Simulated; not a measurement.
# P4Cr2, PBE: a self-consistent calculation at fixed positions

Program: an electronic-structure code (development build), plane waves with its own PAW datasets. The cell matches entry 2107004 of the Crystallography Open Database, at 1.001 times its volume per atom.

## Input

Lengths are in Å, energies in eV and positions fractional. Keys for the starting density, mixing and convergence are left out.

```yaml
crystal:
  lattice:
    - [0.0, 3.034589, 0.0]
    - [4.107297, -1.517294, 0.0]
    - [-0.614629, 1.517294, -6.180809]
  atoms:
    - { symbol: P, position: [0.6017, 0.8029, 0.5995] }
    - { symbol: P, position: [0.3983, 0.1971, 0.4005] }
    - { symbol: P, position: [0.1437, 0.2586, 0.9712] }
    - { symbol: P, position: [0.8563, 0.7414, 0.0288] }
    - { symbol: Cr, position: [0.8426, 0.3894, 0.7042] }
    - { symbol: Cr, position: [0.1574, 0.6106, 0.2958] }
kpoints:
  mp_grid: { grid: [6, 5, 3], shift: [0.5, 0.5, 0.0] }
magnetization:
  spin_polarized: false
scf:
  occupations: { method: fermi_dirac }
  lower_state_search: "off"
hamiltonian:
  pseudopotentials: { kind: paw }
  xc: pbe
basis:
  ecutwfc: 420
```

## Result

- Free energy: -9780.9668 eV per cell, -1630.1611 eV per atom (its zero depends on the PAW datasets)
- Energy extrapolated to zero smearing: -9780.9373 eV per cell
- Valence electrons: 48
- k-points at the start of the run: 45
- Spin: not polarised

Electrons near each atom are the smooth valence density's integral over a sphere (radii in Å: P 1.39, Cr 1.40). The spheres may overlap, only waves up to 11 Å⁻¹ are summed, and the values aren't ionic charges.

| Atom | Electrons |
|---|---|
| P 1 | 4.83 |
| P 2 | 4.83 |
| P 3 | 5.02 |
| P 4 | 5.02 |
| Cr 5 | 14.12 |
| Cr 6 | 14.12 |

Long-wave Fourier components of the smooth valence density, as its integral over the cell times exp(-iG·r), in electrons:

| h k l | d, Å | Re | Im |
|---|---|---|---|
| 0 0 1 | 6.181 | -5.80 | 0.00 |
| 0 1 0 | 4.087 | -15.6 | 0.00 |
| 0 1 -1 | 3.576 | -8.04 | 0.00 |
| 0 1 1 | 3.264 | 13.7 | 0.00 |
| 0 0 2 | 3.090 | -11.6 | 0.00 |
| 1 -1 1 | 2.793 | 9.36 | 0.00 |
| 1 0 0 | 2.793 | 9.36 | 0.00 |
| 1 -1 0 | 2.752 | -14.0 | 0.00 |
| 1 0 1 | 2.752 | -14.0 | 0.00 |
| 0 1 -2 | 2.591 | 13.9 | 0.00 |
| 1 0 -1 | 2.380 | 12.8 | 0.00 |
| 1 -1 2 | 2.380 | 12.8 | 0.00 |
| 0 1 2 | 2.356 | 6.85 | 0.00 |
| 1 0 2 | 2.304 | 1.66 | 0.00 |

This state isn't known to be the ground state.
